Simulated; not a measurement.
# Ag2Be4, a composed functional: a self-consistent calculation at fixed positions

Program: an electronic-structure code (development build), plane waves with its own PAW datasets. The cell is strained, with displaced atoms. It was generated, and needn't be a real material.

## Input

Lengths are in Å, energies in eV and positions fractional. Keys for the starting density, mixing and convergence are left out.

```yaml
crystal:
  lattice:
    - [0.005161, 3.098721, 3.04927]
    - [3.07787, 0.019525, 3.034905]
    - [3.102542, 3.109029, -0.005147]
  atoms:
    - { symbol: Ag, position: [0.012227, 0.979416, 0.9932] }
    - { symbol: Ag, position: [0.217244, 0.240745, 0.246516] }
    - { symbol: Be, position: [0.631414, 0.648181, 0.6194] }
    - { symbol: Be, position: [0.109672, 0.650347, 0.613759] }
    - { symbol: Be, position: [0.624031, 0.639833, 0.139615] }
    - { symbol: Be, position: [0.611965, 0.128153, 0.654941] }
kpoints:
  mp_grid: { grid: [5, 5, 5], shift: [0.5, 0.0, 0.5] }
magnetization:
  spin_polarized: false
scf:
  occupations: { method: fermi_dirac }
  lower_state_search: "off"
hamiltonian:
  pseudopotentials: { kind: paw }
  xc: { exchange: r2scan, correlation: pbe }
basis:
  ecutwfc: 500
```

## Result

- Free energy: -15579.6200 eV per cell, -2596.6033 eV per atom (its zero depends on the PAW datasets)
- Energy extrapolated to zero smearing: -15579.6039 eV per cell
- Valence electrons: 46
- k-points at the start of the run: 63
- Spin: not polarised

Electrons near each atom are the smooth valence density's integral over a sphere (radii in Å: Ag 1.40, Be 1.31). The spheres may overlap, only waves up to 11 Å⁻¹ are summed, and the values aren't ionic charges.

| Atom | Electrons |
|---|---|
| Ag 1 | 18.58 |
| Ag 2 | 18.59 |
| Be 3 | 2.41 |
| Be 4 | 2.47 |
| Be 5 | 2.46 |
| Be 6 | 2.46 |

Long-wave Fourier components of the smooth valence density, as its integral over the cell times exp(-iG·r), in electrons:

| h k l | d, Å | Re | Im |
|---|---|---|---|
| 0 0 1 | 3.566 | 13.1 | -12.2 |
| 1 1 1 | 3.558 | 8.64 | 13.6 |
| 1 0 0 | 3.551 | 15.6 | -13.5 |
| 0 1 0 | 3.529 | 13.7 | -10.7 |
| 1 0 1 | 3.094 | 0.18 | -3.37 |
| 0 1 1 | 3.087 | -0.01 | 1.16 |
| 1 1 0 | 3.045 | 0.22 | -2.64 |
| 1 1 2 | 2.196 | 18.3 | 4.16 |
| 1 -1 0 | 2.175 | 18.3 | -0.55 |
| 1 0 -1 | 2.175 | 18.4 | 0.59 |
| 2 1 1 | 2.173 | 17.5 | 4.52 |
| 0 1 -1 | 2.167 | 18.5 | 1.03 |
| 1 2 1 | 2.161 | 17.7 | 5.13 |
| 2 1 2 | 1.868 | 11.2 | -6.02 |

This state isn't known to be the ground state.
